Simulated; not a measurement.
# I2Sb2Br2, a composed functional: a self-consistent calculation at fixed positions

Program: an electronic-structure code (development build), plane waves with its own PAW datasets. The cell is a known structure type with other elements put in, at an estimated volume. It was generated, and needn't be a real material.

## Input

Lengths are in Å, energies in eV and positions fractional. Keys for the starting density, mixing and convergence are left out.

```yaml
crystal:
  lattice:
    - [4.549051, 0.0, 0.0]
    - [0.0, 3.942511, 0.0]
    - [0.0, 0.0, 9.042149]
  atoms:
    - { symbol: I, position: [0.0, 0.5, 0.121] }
    - { symbol: I, position: [0.5, 0.0, 0.879] }
    - { symbol: Sb, position: [0.0, 0.0, 0.97] }
    - { symbol: Sb, position: [0.5, 0.5, 0.03] }
    - { symbol: Br, position: [0.0, 0.0, 0.345] }
    - { symbol: Br, position: [0.5, 0.5, 0.655] }
kpoints:
  mp_grid: { grid: [3, 3, 1], shift: [0, 0, 0] }
magnetization:
  spin_polarized: false
scf:
  occupations: { method: fermi_dirac }
hamiltonian:
  pseudopotentials: { kind: paw }
  xc: { preset: r2scan0, exx: 0.105 }
basis:
  ecutwfc: 500
```

## Result

The hybrid ran on the mesh above. Its free energy and density were then corrected to a 4×5×2 mesh, by adding the change that an r2SCAN run showed between the two meshes.

- Free energy: -33619.0918 eV per cell, -5603.1820 eV per atom (its zero depends on the PAW datasets)
- Valence electrons: 78
- k-points at the start of the run: 4
- Spin: not polarised

Electrons near each atom are the smooth valence density's integral over a sphere (radii in Å: I 1.40, Sb 1.40, Br 1.40). The spheres may overlap, only waves up to 11 Å⁻¹ are summed, and the values aren't ionic charges.

| Atom | Electrons |
|---|---|
| I 1 | 15.83 |
| I 2 | 15.83 |
| Sb 3 | 14.23 |
| Sb 4 | 14.23 |
| Br 5 | 6.11 |
| Br 6 | 6.11 |

Long-wave Fourier components of the smooth valence density, as its integral over the cell times exp(-iG·r), in electrons:

| h k l | d, Å | Re | Im |
|---|---|---|---|
| 0 0 1 | 9.042 | 42.9 | 0.00 |
| 0 0 2 | 4.521 | 19.4 | 0.00 |
| 1 0 1 | 4.064 | 0.00 | -20.1 |
| 1 0 -1 | 4.064 | 0.00 | 20.1 |
| 0 1 1 | 3.614 | 0.00 | 13.1 |
| 0 1 -1 | 3.614 | 0.00 | -13.1 |
| 1 0 2 | 3.207 | 0.00 | -8.30 |
| 1 0 -2 | 3.207 | 0.00 | 8.30 |
| 0 0 3 | 3.014 | 7.94 | 0.00 |
| 1 1 0 | 2.979 | 3.42 | 0.00 |
| 1 -1 0 | 2.979 | 3.42 | 0.00 |
| 0 1 2 | 2.971 | 0.00 | 31.6 |
| 0 1 -2 | 2.971 | 0.00 | -31.6 |
| 1 1 1 | 2.830 | 0.02 | 0.00 |

This state isn't known to be the ground state.
